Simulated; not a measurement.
# Ge4Se12, a composed functional: a self-consistent calculation at fixed positions

Program: an electronic-structure code (development build), plane waves with its own PAW datasets. The cell is a known structure type with other elements put in, then strained and with its atoms displaced. It was generated, and needn't be a real material.

## Input

Lengths are in Å, energies in eV and positions fractional. Keys for the starting density, mixing and convergence are left out.

```yaml
crystal:
  lattice:
    - [8.315693, 0.019822, -0.013143]
    - [0.022967, 9.593204, -0.003655]
    - [-0.007614, -0.001828, 4.787847]
  atoms:
    - { symbol: Ge, position: [0.006151, 0.030205, 0.990441] }
    - { symbol: Ge, position: [0.494467, 0.518362, 0.976664] }
    - { symbol: Ge, position: [0.03292, 0.486646, 0.023847] }
    - { symbol: Ge, position: [0.508258, 0.003518, 0.978932] }
    - { symbol: Se, position: [0.229688, 0.277417, 0.994025] }
    - { symbol: Se, position: [0.730583, 0.741002, 0.02156] }
    - { symbol: Se, position: [0.742257, 0.268528, 0.013951] }
    - { symbol: Se, position: [0.265829, 0.760465, 0.007436] }
    - { symbol: Se, position: [0.248494, 0.509672, 0.488464] }
    - { symbol: Se, position: [0.761876, 0.4971, 0.522108] }
    - { symbol: Se, position: [0.733907, 0.000204, 0.555177] }
    - { symbol: Se, position: [0.251233, 0.013375, 0.47139] }
    - { symbol: Se, position: [0.132285, 0.308822, 0.399291] }
    - { symbol: Se, position: [0.880127, 0.687307, 0.401685] }
    - { symbol: Se, position: [0.627782, 0.186562, 0.633377] }
    - { symbol: Se, position: [0.375497, 0.85124, 0.628333] }
kpoints:
  mp_grid: { grid: [2, 2, 4], shift: [0.5, 0.5, 0.0] }
magnetization:
  spin_polarized: false
scf:
  occupations: { method: fermi_dirac, width: 0.038 }
  lower_state_search: "off"
hamiltonian:
  pseudopotentials: { kind: paw }
  xc: { exchange: { b88: 0.76, rpw86: 0.24 }, correlation: pbesol }
basis:
  ecutwfc: 420
```

## Result

- Free energy: -83160.3323 eV per cell, -5197.5208 eV per atom (its zero depends on the PAW datasets)
- Energy extrapolated to zero smearing: -83160.3236 eV per cell
- Valence electrons: 248
- k-points at the start of the run: 8
- Spin: not polarised

Electrons near each atom are the smooth valence density's integral over a sphere (radii in Å: Ge 1.40, Se 1.40). The spheres may overlap, only waves up to 11 Å⁻¹ are summed, and the values aren't ionic charges.

| Atom | Electrons |
|---|---|
| Ge 1 | 12.32 |
| Ge 2 | 12.36 |
| Ge 3 | 12.59 |
| Ge 4 | 12.68 |
| Se 5 | 15.30 |
| Se 6 | 15.03 |
| Se 7 | 15.13 |
| Se 8 | 15.10 |
| Se 9 | 15.15 |
| Se 10 | 15.16 |
| Se 11 | 15.39 |
| Se 12 | 15.45 |
| Se 13 | 15.49 |
| Se 14 | 15.29 |
| Se 15 | 15.66 |
| Se 16 | 15.68 |

Long-wave Fourier components of the smooth valence density, as its integral over the cell times exp(-iG·r), in electrons:

| h k l | d, Å | Re | Im |
|---|---|---|---|
| 0 1 0 | 9.593 | -0.80 | -4.65 |
| 1 0 0 | 8.316 | -2.80 | -3.53 |
| 1 1 0 | 6.298 | -21.9 | -6.96 |
| 1 -1 0 | 6.269 | -19.2 | 7.38 |
| 0 2 0 | 4.797 | 13.9 | 1.67 |
| 0 0 1 | 4.788 | 7.39 | 6.04 |
| 0 1 -1 | 4.285 | -6.17 | -19.0 |
| 0 1 1 | 4.283 | -0.99 | 17.9 |
| 1 2 0 | 4.163 | 24.7 | -7.66 |
| 2 0 0 | 4.158 | -58.5 | -11.5 |
| 1 0 -1 | 4.155 | 3.71 | 26.2 |
| 1 -2 0 | 4.146 | -31.4 | -3.83 |
| 1 0 1 | 4.144 | -11.8 | -28.7 |
| 2 1 0 | 3.822 | -44.0 | 1.79 |

This state isn't known to be the ground state.
